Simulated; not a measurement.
# GdAs2O4I, r2SCAN: a self-consistent calculation at fixed positions

Program: an electronic-structure code (development build), plane waves with its own PAW datasets. The cell is a known structure type with other elements put in, then strained and with its atoms displaced. It was generated, and needn't be a real material.

## Input

Lengths are in Å, energies in eV and positions fractional. Keys for the starting density, mixing and convergence are left out.

```yaml
crystal:
  lattice:
    - [3.691688, 0.001461, 0.018065]
    - [0.001461, 3.729776, -0.037658]
    - [0.044076, -0.091878, 8.989182]
  atoms:
    - { symbol: Gd, position: [0.999315, 0.99835, 0.998189], spin: 7.0 }
    - { symbol: As, position: [0.491211, 0.500439, 0.736117] }
    - { symbol: As, position: [0.502507, 0.507302, 0.25773] }
    - { symbol: O, position: [0.498103, 0.003945, 0.857275] }
    - { symbol: O, position: [0.004171, 0.4955, 0.855211] }
    - { symbol: O, position: [0.496427, 0.003686, 0.139541] }
    - { symbol: O, position: [0.005278, 0.50372, 0.142538] }
    - { symbol: I, position: [0.0029, 0.995199, 0.498892] }
kpoints:
  mp_grid: { grid: [5, 5, 2], shift: [0.5, 0.0, 0.0] }
magnetization:
  spin_polarized: true
scf:
  occupations: { method: fermi_dirac, width: 0.12 }
hamiltonian:
  pseudopotentials: { kind: paw }
  xc: r2scan
basis:
  ecutwfc: 500
```

## Result

- Free energy: -28879.6574 eV per cell, -3609.9572 eV per atom (its zero depends on the PAW datasets)
- Energy extrapolated to zero smearing: -28879.6556 eV per cell
- Valence electrons: 89
- k-points at the start of the run: 26
- Spin: collinear
- Total spin moment of the cell: about 7.0 μB

Electrons near each atom are the smooth valence density's integral over a sphere (radii in Å: Gd 1.40, As 1.40, O 0.95, I 1.40). The spheres may overlap, only waves up to 11 Å⁻¹ are summed, and the values aren't ionic charges. The spin moments are the program's own, from other spheres that don't overlap.

| Atom | Electrons | Spin moment, μB |
|---|---|---|
| Gd 1 | 16.12 | 6.80 |
| As 2 | 13.69 | 0.01 |
| As 3 | 13.72 | 0.01 |
| O 4 | 5.72 | 0.00 |
| O 5 | 5.72 | 0.00 |
| O 6 | 5.73 | 0.00 |
| O 7 | 5.73 | 0.00 |
| I 8 | 15.10 | 0.00 |

Long-wave Fourier components of the smooth valence density, as its integral over the cell times exp(-iG·r), in electrons:

| h k l | d, Å | Re | Im |
|---|---|---|---|
| 0 0 1 | 8.988 | 13.4 | 0.17 |
| 0 0 2 | 4.494 | -1.59 | -0.49 |
| 0 1 0 | 3.729 | 2.16 | 0.76 |
| 1 0 0 | 3.692 | 2.09 | -1.07 |
| 0 1 -1 | 3.470 | 1.46 | -0.51 |
| 1 0 1 | 3.427 | 2.54 | 0.09 |
| 0 1 1 | 3.420 | 2.79 | -0.32 |
| 1 0 -1 | 3.403 | 1.20 | -0.07 |
| 0 0 3 | 2.996 | -11.7 | -0.03 |
| 0 1 -2 | 2.899 | 39.1 | -1.11 |
| 1 0 2 | 2.866 | 38.3 | 1.41 |
| 0 1 2 | 2.841 | 38.9 | 1.06 |
| 1 0 -2 | 2.839 | 38.3 | -0.78 |
| 1 1 0 | 2.625 | 19.7 | 0.44 |

This state isn't known to be the ground state.
